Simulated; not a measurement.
# SnEr3In, a composed functional: a self-consistent calculation at fixed positions

Program: an electronic-structure code (development build), plane waves with its own PAW datasets. The cell is a known structure type with other elements put in, at an estimated volume. It was generated, and needn't be a real material.

## Input

Lengths are in Å, energies in eV and positions fractional. Keys for the starting density, mixing and convergence are left out.

```yaml
crystal:
  lattice:
    - [5.117665, 0.0, 0.0]
    - [0.0, 5.117665, 0.0]
    - [0.0, 0.0, 5.117665]
  atoms:
    - { symbol: Sn, position: [0.5, 0.5, 0.5] }
    - { symbol: Er, position: [0.5, 0.5, 0.0] }
    - { symbol: Er, position: [0.0, 0.5, 0.5] }
    - { symbol: Er, position: [0.5, 0.0, 0.5] }
    - { symbol: In, position: [0.0, 0.0, 0.0] }
kpoints:
  mp_grid: { grid: [2, 2, 2], shift: [0, 0, 0] }
magnetization:
  spin_polarized: false
scf:
  occupations: { method: fermi_dirac, width: 0.0255 }
hamiltonian:
  pseudopotentials: { kind: paw }
  xc:
    exchange: pbe
    correlation: pbe
    exx: { coeff: 0.39, omega: 0.217 }
basis:
  ecutwfc: 420
```

## Result

The hybrid ran on the mesh above. Its free energy and density were then corrected to a 4×4×4 mesh, by adding the change that a PBE run showed between the two meshes.

- Free energy: -47881.4818 eV per cell, -9576.2964 eV per atom (its zero depends on the PAW datasets)
- Valence electrons: 93
- Spin: not polarised

Electrons near each atom are the smooth valence density's integral over a sphere (radii in Å: Sn 1.40, Er 1.40, In 1.40). The spheres may overlap, only waves up to 11 Å⁻¹ are summed, and the values aren't ionic charges.

| Atom | Electrons |
|---|---|
| Sn 1 | 13.33 |
| Er 2 | 20.31 |
| Er 3 | 20.31 |
| Er 4 | 20.31 |
| In 5 | 11.37 |

Long-wave Fourier components of the smooth valence density, as its integral over the cell times exp(-iG·r), in electrons:

| h k l | d, Å | Re | Im |
|---|---|---|---|
| 0 0 1 | 5.118 | -19.7 | 0.00 |
| 0 1 0 | 5.118 | -19.7 | 0.00 |
| 1 0 0 | 5.118 | -19.7 | 0.00 |
| 0 1 1 | 3.619 | 2.18 | 0.00 |
| 0 1 -1 | 3.619 | 2.18 | 0.00 |
| 1 0 1 | 3.619 | 2.18 | 0.00 |
| 1 0 -1 | 3.619 | 2.18 | 0.00 |
| 1 1 0 | 3.619 | 2.18 | 0.00 |
| 1 -1 0 | 3.619 | 2.18 | 0.00 |
| 1 1 1 | 2.955 | 42.8 | 0.00 |
| 1 1 -1 | 2.955 | 42.8 | 0.00 |
| 1 -1 1 | 2.955 | 42.8 | 0.00 |
| 1 -1 -1 | 2.955 | 42.8 | 0.00 |
| 0 0 2 | 2.559 | 52.9 | 0.00 |

This state isn't known to be the ground state.
